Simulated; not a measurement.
# Ru6Lu2B4, a composed functional: a self-consistent calculation at fixed positions

Program: an electronic-structure code (development build), plane waves with its own PAW datasets. The cell is a slab in vacuum. It was generated, and needn't be a real material.

## Input

Lengths are in Å, energies in eV and positions fractional. Keys for the starting density, mixing and convergence are left out.

```yaml
crystal:
  lattice:
    - [6.193275, 0.0, 0.0]
    - [2.387299, -4.833431, 0.0]
    - [0.0, 0.0, 21.86368877]
  atoms:
    - { symbol: Ru, position: [0.383671, 0.55413, 0.42320813] }
    - { symbol: Ru, position: [0.072298, 0.753401, 0.5554949] }
    - { symbol: Ru, position: [0.376118, 0.0524, 0.44140751] }
    - { symbol: Ru, position: [0.1001, 0.186271, 0.54390995] }
    - { symbol: Ru, position: [0.739247, 0.612712, 0.4960048] }
    - { symbol: Ru, position: [0.407799, 0.776987, 0.61122754] }
    - { symbol: Lu, position: [0.903515, 0.038571, 0.43228921] }
    - { symbol: Lu, position: [0.558885, 0.195473, 0.53760231] }
    - { symbol: B, position: [0.112117, 0.397075, 0.46313529] }
    - { symbol: B, position: [0.840847, 0.575232, 0.58827677] }
    - { symbol: B, position: [0.633208, 0.704813, 0.38877246] }
    - { symbol: B, position: [0.303487, 0.868164, 0.50920553] }
kpoints:
  mp_grid: { grid: [3, 4, 1], shift: [0.0, 0.0, 0.0] }
magnetization:
  spin_polarized: false
scf:
  occupations: { method: fermi_dirac }
  lower_state_search: "off"
hamiltonian:
  pseudopotentials: { kind: paw }
  xc: { exchange: r2scan, correlation: pbe }
efield:
  axis: 3
  dipole_correction: true
basis:
  ecutwfc: 500
```

## Result

- Free energy: -65440.8583 eV per cell, -5453.4049 eV per atom (its zero depends on the PAW datasets)
- Energy extrapolated to zero smearing: -65440.6672 eV per cell
- Valence electrons: 158
- k-points at the start of the run: 7
- Spin: not polarised

Electrons near each atom are the smooth valence density's integral over a sphere (radii in Å: Ru 1.40, Lu 1.40, B 1.15). The spheres may overlap, only waves up to 11 Å⁻¹ are summed, and the values aren't ionic charges.

| Atom | Electrons |
|---|---|
| Ru 1 | 15.14 |
| Ru 2 | 15.45 |
| Ru 3 | 15.84 |
| Ru 4 | 15.91 |
| Ru 5 | 15.41 |
| Ru 6 | 15.01 |
| Lu 7 | 22.81 |
| Lu 8 | 22.94 |
| B 9 | 3.13 |
| B 10 | 2.73 |
| B 11 | 2.49 |
| B 12 | 3.82 |

Long-wave Fourier components of the smooth valence density, as its integral over the cell times exp(-iG·r), in electrons:

| h k l | d, Å | Re | Im |
|---|---|---|---|
| 0 0 1 | 21.864 | -144 | 1.19 |
| 0 0 2 | 10.932 | 107 | -1.03 |
| 0 0 3 | 7.288 | -60.1 | -0.48 |
| 1 0 0 | 5.553 | -10.6 | -6.27 |
| 0 0 4 | 5.466 | 16.1 | 1.66 |
| 1 0 1 | 5.382 | 12.9 | 1.58 |
| 1 0 -1 | 5.382 | 3.40 | 6.64 |
| 1 0 2 | 4.951 | -9.49 | 4.87 |
| 1 0 -2 | 4.951 | 4.86 | -1.90 |
| 1 1 0 | 4.866 | 16.6 | -0.46 |
| 0 1 0 | 4.833 | 22.3 | 0.86 |
| 1 1 1 | 4.750 | -8.71 | -5.59 |
| 1 1 -1 | 4.750 | -18.1 | 2.90 |
| 0 1 1 | 4.720 | -26.1 | -0.20 |

This state isn't known to be the ground state.
